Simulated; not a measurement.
# Co2O4, PBE +U with spin-orbit coupling: a self-consistent calculation at fixed positions

Program: an electronic-structure code (development build), plane waves with its own PAW datasets. The cell is a known structure type with other elements put in, at an estimated volume. It was generated, and needn't be a real material.

## Input

Lengths are in Å, energies in eV and positions fractional. Keys for the starting density, mixing and convergence are left out.

```yaml
crystal:
  lattice:
    - [4.41806691, 0.0, 0.0]
    - [0.0, 4.41806691, 0.0]
    - [0.0, 0.0, 2.90422369]
  atoms:
    - { symbol: Co, position: [0.0, 0.0, 0.0] }
    - { symbol: Co, position: [0.5, 0.5, 0.5] }
    - { symbol: O, position: [0.304, 0.304, 0.0] }
    - { symbol: O, position: [0.696, 0.696, 0.0] }
    - { symbol: O, position: [0.804, 0.196, 0.5] }
    - { symbol: O, position: [0.196, 0.804, 0.5] }
kpoints:
  mp_grid: { grid: [4, 4, 6], shift: [0.0, 0.0, 0.5] }
magnetization:
  noncollinear: true
  spin_orbit: true
scf:
  occupations: { method: fermi_dirac }
hamiltonian:
  pseudopotentials: { kind: paw_fr }
  xc: pbe
  hubbard:
    projectors: all-electron-ortho-atomic
    sites: [{ species: Co, l: d, u_eff: 4.2 }]
basis:
  ecutwfc: 420
```

## Result

- Free energy: -12512.0085 eV per cell, -2085.3348 eV per atom (its zero depends on the PAW datasets)
- Energy extrapolated to zero smearing: -12511.9016 eV per cell
- Valence electrons: 58
- k-points at the start of the run: 18
- Spin: spinor wavefunctions, with every site's spin moment under 0.01 μB

Electrons near each atom are the smooth valence density's integral over a sphere (radii in Å: Co 1.39, O 0.95). The spheres may overlap, only waves up to 11 Å⁻¹ are summed, and the values aren't ionic charges.

| Atom | Electrons |
|---|---|
| Co 1 | 17.84 |
| Co 2 | 17.84 |
| O 3 | 5.60 |
| O 4 | 5.60 |
| O 5 | 5.60 |
| O 6 | 5.60 |

Eigenvalues of the Hubbard occupation matrices (spin and orbital together):

- Co 1 3d: 0.38 0.38 0.41 0.41 0.92 0.92 0.93 0.93 0.99 0.99
- Co 2 3d: 0.38 0.38 0.41 0.41 0.92 0.92 0.93 0.93 0.99 0.99

Long-wave Fourier components of the smooth valence density, as the integral over the cell of the density times exp(-iG·r), in electrons:

| h k l | d, Å | Re | Im |
|---|---|---|---|
| 1 1 0 | 3.124 | 27.2 | 0.00 |
| 1 -1 0 | 3.124 | 27.2 | 0.00 |
| 0 1 1 | 2.427 | 17.0 | 0.00 |
| 0 1 -1 | 2.427 | 17.0 | 0.00 |
| 1 0 1 | 2.427 | 17.0 | 0.00 |
| 1 0 -1 | 2.427 | 17.0 | 0.00 |
| 0 2 0 | 2.209 | 10.2 | 0.00 |
| 2 0 0 | 2.209 | 10.2 | 0.00 |
| 1 1 1 | 2.127 | -11.4 | 0.00 |
| 1 1 -1 | 2.127 | -11.4 | 0.00 |
| 1 -1 1 | 2.127 | 11.4 | 0.00 |
| 1 -1 -1 | 2.127 | 11.4 | 0.00 |
| 1 2 0 | 1.976 | 6.96 | 0.00 |
| 1 -2 0 | 1.976 | -6.96 | 0.00 |

A later search on this cell and these settings reached a state 41 meV per atom lower, so the state above isn't the ground state.
